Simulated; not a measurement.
# Rh3B2Ho, PBE: a self-consistent calculation at fixed positions

Program: an electronic-structure code (development build), plane waves with its own PAW datasets. The cell is a known structure type with other elements put in, then strained and with its atoms displaced. It was generated, and needn't be a real material.

## Input

Lengths are in Å, energies in eV and positions fractional. Keys for the starting density, mixing and convergence are left out.

```yaml
crystal:
  lattice:
    - [5.167428, -0.000478, -0.02524]
    - [-2.584128, 4.586154, 0.067068]
    - [-0.014212, 0.035401, 3.039754]
  atoms:
    - { symbol: Rh, position: [0.008318, 0.505413, 0.494311], spin: 1.0 }
    - { symbol: Rh, position: [0.504727, 0.024927, 0.516533], spin: 1.0 }
    - { symbol: Rh, position: [0.49332, 0.483596, 0.484184], spin: 1.0 }
    - { symbol: B, position: [0.324561, 0.661722, 0.015325] }
    - { symbol: B, position: [0.66505, 0.330802, 0.001946] }
    - { symbol: Ho, position: [0.994983, 0.016193, 0.9941], spin: 4.0 }
kpoints:
  mp_grid: { grid: [4, 4, 6], shift: [0.5, 0.5, 0.5] }
magnetization:
  spin_polarized: true
scf:
  occupations: { method: fermi_dirac, width: 0.0255 }
hamiltonian:
  pseudopotentials: { kind: paw }
  xc: pbe
basis:
  ecutwfc: 420
```

## Result

- Free energy: -30842.7736 eV per cell, -5140.4623 eV per atom (its zero depends on the PAW datasets)
- Energy extrapolated to zero smearing: -30842.7692 eV per cell
- Valence electrons: 78
- k-points at the start of the run: 48
- Spin: collinear
- Total spin moment of the cell: about 3.8 μB

Electrons near each atom are the smooth valence density's integral over a sphere (radii in Å: Rh 1.40, B 1.15, Ho 1.40). The spheres may overlap, only waves up to 11 Å⁻¹ are summed, and the values aren't ionic charges. The spin moments are the program's own, from other spheres that don't overlap.

| Atom | Electrons | Spin moment, μB |
|---|---|---|
| Rh 1 | 16.98 | 0.01 |
| Rh 2 | 16.94 | 0.02 |
| Rh 3 | 16.97 | 0.01 |
| B 4 | 3.21 | 0.00 |
| B 5 | 3.41 | 0.00 |
| Ho 6 | 19.06 | 3.69 |

Long-wave Fourier components of the smooth valence density, as its integral over the cell times exp(-iG·r), in electrons:

| h k l | d, Å | Re | Im |
|---|---|---|---|
| 0 1 0 | 4.585 | 0.78 | -4.90 |
| 1 -1 0 | 4.502 | 0.89 | -0.11 |
| 1 0 0 | 4.502 | 1.06 | -0.42 |
| 0 0 1 | 3.039 | -15.9 | -0.01 |
| 1 -2 0 | 2.631 | 4.94 | 1.84 |
| 1 1 0 | 2.631 | 4.81 | 3.25 |
| 2 -1 0 | 2.584 | 4.49 | 3.81 |
| 0 1 1 | 2.561 | 20.3 | 3.54 |
| 1 -1 -1 | 2.542 | 19.7 | 4.13 |
| 1 0 1 | 2.523 | 19.6 | 1.07 |
| 1 0 -1 | 2.515 | 19.9 | 0.81 |
| 0 1 -1 | 2.506 | 19.5 | -1.86 |
| 1 -1 1 | 2.496 | 19.5 | 2.02 |
| 0 2 0 | 2.292 | 33.3 | -3.64 |

This state isn't known to be the ground state. An open f shell has many self-consistent states, and a run often ends in a higher one.
